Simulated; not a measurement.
# Se4VNb2, a composed functional: a self-consistent calculation at fixed positions

Program: an electronic-structure code (development build), plane waves with its own PAW datasets. The cell is a known structure type with other elements put in, then strained and with its atoms displaced. It was generated, and needn't be a real material.

## Input

Lengths are in Å, energies in eV and positions fractional. Keys for the starting density, mixing and convergence are left out.

```yaml
crystal:
  lattice:
    - [-0.030517, 3.338201, -0.116468]
    - [6.206252, -0.056102, 0.017534]
    - [-2.82652, 1.904096, -6.139221]
  atoms:
    - { symbol: Se, position: [0.36762, 0.969487, 0.273921] }
    - { symbol: Se, position: [0.653613, 0.037196, 0.733127] }
    - { symbol: V, position: [0.973542, 0.010435, 0.987763] }
    - { symbol: Se, position: [0.874589, 0.456335, 0.218669] }
    - { symbol: Se, position: [0.110026, 0.546283, 0.78274] }
    - { symbol: Nb, position: [0.226658, 0.682252, 0.467912] }
    - { symbol: Nb, position: [0.750021, 0.307715, 0.514653] }
kpoints:
  mp_grid: { grid: [4, 2, 2], shift: [0, 0, 0] }
magnetization:
  spin_polarized: false
scf:
  occupations: { method: fermi_dirac }
hamiltonian:
  pseudopotentials: { kind: paw }
  xc:
    exchange: pbe
    correlation: pbe
    exx: { coeff: 0.358, omega: 0.223 }
basis:
  ecutwfc: 420
```

## Result

The hybrid ran on the mesh above. Its free energy and density were then corrected to a 6×3×3 mesh, by adding the change that a PBE run showed between the two meshes.

- Free energy: -33910.8305 eV per cell, -4844.4044 eV per atom (its zero depends on the PAW datasets)
- Valence electrons: 103
- k-points at the start of the run: 12
- Spin: not polarised

Electrons near each atom are the smooth valence density's integral over a sphere (radii in Å: Se 1.40, V 1.40, Nb 1.40). The spheres may overlap, only waves up to 11 Å⁻¹ are summed, and the values aren't ionic charges.

| Atom | Electrons |
|---|---|
| Se 1 | 15.36 |
| Se 2 | 15.39 |
| V 3 | 12.23 |
| Se 4 | 15.59 |
| Se 5 | 15.42 |
| Nb 6 | 11.69 |
| Nb 7 | 11.64 |

Long-wave Fourier components of the smooth valence density, as its integral over the cell times exp(-iG·r), in electrons:

| h k l | d, Å | Re | Im |
|---|---|---|---|
| 0 0 1 | 6.062 | -7.95 | -0.23 |
| 0 1 0 | 5.626 | 3.42 | -1.34 |
| 0 1 -1 | 5.419 | 9.03 | -1.72 |
| 0 1 1 | 3.459 | 8.20 | 0.86 |
| 0 1 -2 | 3.316 | 9.40 | -2.32 |
| 1 0 1 | 3.271 | 7.83 | 3.95 |
| 1 0 0 | 3.157 | 12.1 | 3.27 |
| 0 2 -1 | 3.099 | -0.19 | -1.32 |
| 0 0 2 | 3.031 | -20.2 | 3.89 |
| 1 -1 1 | 2.961 | -3.63 | 3.90 |
| 1 1 0 | 2.909 | -0.96 | 2.43 |
| 0 2 0 | 2.813 | 35.7 | -2.68 |
| 1 1 1 | 2.711 | -38.0 | 0.96 |
| 0 2 -2 | 2.709 | -38.9 | -1.62 |

This state isn't known to be the ground state.
